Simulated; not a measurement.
# Ru2PrGe2, r2SCAN +U: a self-consistent calculation at fixed positions

Program: an electronic-structure code (development build), plane waves with its own PAW datasets. The cell matches entry 1538019 of the Crystallography Open Database, at 1.012 times its volume per atom.

## Input

Lengths are in Å, energies in eV and positions fractional. Keys for the starting density, mixing and convergence are left out.

```yaml
crystal:
  lattice:
    - [-2.14010093, 2.14010093, 5.03122016]
    - [2.14010093, -2.14010093, 5.03122016]
    - [2.14010093, 2.14010093, -5.03122016]
  atoms:
    - { symbol: Ru, position: [0.75, 0.25, 0.5], spin: 2.0 }
    - { symbol: Ru, position: [0.25, 0.75, 0.5], spin: 2.0 }
    - { symbol: Pr, position: [0.0, 0.0, 0.0], spin: 2.0 }
    - { symbol: Ge, position: [0.375, 0.375, 0.0] }
    - { symbol: Ge, position: [0.625, 0.625, 0.0] }
kpoints:
  mp_grid: { grid: [5, 5, 6], shift: [0.5, 0.5, 0.5] }
magnetization:
  spin_polarized: true
scf:
  occupations: { method: fermi_dirac }
hamiltonian:
  pseudopotentials: { kind: paw }
  xc: r2scan
  hubbard:
    projectors: all-electron-ortho-atomic
    sites:
      - { species: Pr, l: f, u: 8.15, j: 0.95 }
      - { species: Ru, l: d, u: 1.97, j: 0.57 }
basis:
  ecutwfc: 500
```

## Result

- Free energy: -27336.7626 eV per cell, -5467.3525 eV per atom (its zero depends on the PAW datasets)
- Energy extrapolated to zero smearing: -27336.7179 eV per cell
- Valence electrons: 73
- k-points at the start of the run: 75 (the crystal's symmetry wasn't imposed)
- Spin: collinear
- Total spin moment of the cell: about 2.1 μB

Electrons near each atom are the smooth valence density's integral over a sphere (radii in Å: Ru 1.40, Pr 1.40, Ge 1.40). The spheres may overlap, only waves up to 11 Å⁻¹ are summed, and the values aren't ionic charges. The spin moments are the program's own, from other spheres that don't overlap.

| Atom | Electrons | Spin moment, μB |
|---|---|---|
| Ru 1 | 15.35 | -0.02 |
| Ru 2 | 15.35 | -0.02 |
| Pr 3 | 10.30 | 2.05 |
| Ge 4 | 13.43 | 0.00 |
| Ge 5 | 13.43 | 0.00 |

Long-wave Fourier components of the smooth valence density, as its integral over the cell times exp(-iG·r), in electrons:

| h k l | d, Å | Re | Im |
|---|---|---|---|
| 1 1 -1 | 5.031 | -17.4 | 0.00 |
| 0 1 0 | 3.939 | -8.03 | 0.00 |
| 0 1 -1 | 3.939 | -8.03 | 0.00 |
| 1 0 0 | 3.939 | -8.03 | 0.00 |
| 1 0 -1 | 3.939 | -8.03 | 0.00 |
| 0 0 1 | 3.027 | 5.49 | 0.00 |
| 1 -1 0 | 3.027 | 5.49 | 0.00 |
| 1 2 -2 | 2.640 | 17.2 | 0.00 |
| 1 2 -1 | 2.640 | 17.2 | 0.00 |
| 2 1 -2 | 2.640 | 17.2 | 0.00 |
| 2 1 -1 | 2.640 | 17.2 | 0.00 |
| 0 2 -1 | 2.594 | 21.0 | 0.00 |
| 1 1 0 | 2.594 | 21.0 | 0.00 |
| 1 1 -2 | 2.594 | 21.0 | 0.00 |

This state isn't known to be the ground state. An open f shell has many self-consistent states, and a run often ends in a higher one.
